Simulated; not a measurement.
# Ru2K2O8, LDA with spin-orbit coupling: a self-consistent calculation at fixed positions

Program: an electronic-structure code (development build), plane waves with its own PAW datasets. The cell matches entry 1008130 of the Crystallography Open Database, at 1.025 times its volume per atom.

## Input

Lengths are in Å, energies in eV and positions fractional. Keys for the starting density, mixing and convergence are left out.

```yaml
crystal:
  lattice:
    - [0.0, 5.655177, 0.0]
    - [5.655177, 0.0, 0.0]
    - [2.827589, 2.827589, -6.548976]
  atoms:
    - { symbol: Ru, position: [0.0, 0.0, 0.0] }
    - { symbol: Ru, position: [0.75, 0.25, 0.5] }
    - { symbol: K, position: [0.5, 0.5, 0.0] }
    - { symbol: K, position: [0.25, 0.75, 0.5] }
    - { symbol: O, position: [0.19, 0.317, 0.854] }
    - { symbol: O, position: [0.067, 0.206, 0.354] }
    - { symbol: O, position: [0.956, 0.829, 0.854] }
    - { symbol: O, position: [0.579, 0.44, 0.354] }
    - { symbol: O, position: [0.56, 0.933, 0.646] }
    - { symbol: O, position: [0.683, 0.044, 0.146] }
    - { symbol: O, position: [0.794, 0.421, 0.646] }
    - { symbol: O, position: [0.171, 0.81, 0.146] }
kpoints:
  mp_grid: { grid: [4, 4, 3], shift: [0.5, 0.5, 0.0] }
magnetization:
  noncollinear: true
  spin_orbit: true
scf:
  occupations: { method: cold, width: 0.0102 }
hamiltonian:
  pseudopotentials: { kind: paw_fr }
  xc: lda
basis:
  ecutwfc: 420
```

## Result

- Free energy: -18945.2944 eV per cell, -1578.7745 eV per atom (its zero depends on the PAW datasets)
- Energy extrapolated to zero smearing: -18945.2946 eV per cell
- Valence electrons: 98
- k-points at the start of the run: 24
- Spin: spinor wavefunctions, with every site's spin moment under 0.01 μB

Electrons near each atom are the smooth valence density's integral over a sphere (radii in Å: Ru 1.40, K 1.40, O 0.95). The spheres may overlap, only waves up to 11 Å⁻¹ are summed, and the values aren't ionic charges.

| Atom | Electrons |
|---|---|
| Ru 1 | 16.27 |
| Ru 2 | 16.27 |
| K 3 | 7.83 |
| K 4 | 7.83 |
| O 5 | 5.52 |
| O 6 | 5.52 |
| O 7 | 5.52 |
| O 8 | 5.52 |
| O 9 | 5.52 |
| O 10 | 5.52 |
| O 11 | 5.52 |
| O 12 | 5.52 |

Long-wave Fourier components of the smooth valence density, as its integral over the cell times exp(-iG·r), in electrons:

| h k l | d, Å | Re | Im |
|---|---|---|---|
| 0 1 0 | 5.192 | 10.0 | -10.0 |
| 0 1 1 | 5.192 | 10.0 | 10.0 |
| 1 0 0 | 5.192 | 10.0 | 10.0 |
| 1 0 1 | 5.192 | 10.0 | -10.0 |
| 0 1 2 | 3.456 | 12.7 | -12.7 |
| 0 1 -1 | 3.456 | 12.7 | 12.7 |
| 1 0 2 | 3.456 | 12.7 | 12.7 |
| 1 0 -1 | 3.456 | 12.7 | -12.7 |
| 1 1 2 | 3.413 | 32.4 | 0.00 |
| 1 1 0 | 3.413 | 32.4 | 0.00 |
| 1 -1 1 | 3.413 | 32.4 | 0.00 |
| 1 -1 -1 | 3.413 | 32.4 | 0.00 |
| 0 0 2 | 3.275 | 21.3 | 0.00 |
| 0 2 1 | 2.828 | 12.1 | 0.00 |

A later search on this cell and these settings reached a lower state, so the state above isn't the ground state.
